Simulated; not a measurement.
# NiO3, PBE: a self-consistent calculation at fixed positions

Program: an electronic-structure code (development build), plane waves with its own PAW datasets. The cell is a known structure type with other elements put in, then strained and with its atoms displaced. It was generated, and needn't be a real material.

## Input

Lengths are in Å, energies in eV and positions fractional. Keys for the starting density, mixing and convergence are left out.

```yaml
crystal:
  lattice:
    - [3.631183, 0.003967, -0.014838]
    - [0.003967, 3.600442, -0.004793]
    - [-0.014838, -0.004793, 3.619824]
  atoms:
    - { symbol: Ni, position: [0.977572, 0.9791, 0.010626] }
    - { symbol: O, position: [0.468726, 0.988763, 0.954633] }
    - { symbol: O, position: [0.911514, 0.476587, 0.020797] }
    - { symbol: O, position: [0.986711, 0.09169, 0.498132] }
kpoints:
  mp_grid: { grid: [5, 5, 5], shift: [0.0, 0.0, 0.5] }
magnetization:
  spin_polarized: false
scf:
  occupations: { method: fermi_dirac }
  lower_state_search: "off"
hamiltonian:
  pseudopotentials: { kind: paw }
  xc: pbe
basis:
  ecutwfc: 420
```

## Result

- Free energy: -7533.0771 eV per cell, -1883.2693 eV per atom (its zero depends on the PAW datasets)
- Energy extrapolated to zero smearing: -7532.9547 eV per cell
- Valence electrons: 36
- k-points at the start of the run: 63
- Spin: not polarised

Electrons near each atom are the smooth valence density's integral over a sphere (radii in Å: Ni 1.38, O 0.95). The spheres may overlap, only waves up to 11 Å⁻¹ are summed, and the values aren't ionic charges.

| Atom | Electrons |
|---|---|
| Ni 1 | 19.28 |
| O 2 | 5.46 |
| O 3 | 5.47 |
| O 4 | 5.44 |

Long-wave Fourier components of the smooth valence density, as its integral over the cell times exp(-iG·r), in electrons:

| h k l | d, Å | Re | Im |
|---|---|---|---|
| 1 0 0 | 3.631 | 18.3 | 4.00 |
| 0 0 1 | 3.620 | 18.9 | -0.29 |
| 0 1 0 | 3.600 | 18.2 | -1.11 |
| 1 0 -1 | 2.574 | 7.32 | 5.06 |
| 1 1 0 | 2.559 | 8.56 | -2.01 |
| 0 1 -1 | 2.556 | 8.87 | 2.70 |
| 1 -1 0 | 2.554 | 7.98 | 0.43 |
| 1 0 1 | 2.553 | 8.50 | 0.33 |
| 0 1 1 | 2.549 | 8.73 | 4.12 |
| 1 1 -1 | 2.097 | 2.27 | 2.85 |
| 1 -1 -1 | 2.091 | 2.55 | -2.16 |
| 1 -1 1 | 2.083 | 2.47 | -4.66 |
| 1 1 1 | 2.082 | 2.58 | 0.30 |
| 2 0 0 | 1.815 | 15.1 | 6.31 |

This state isn't known to be the ground state.
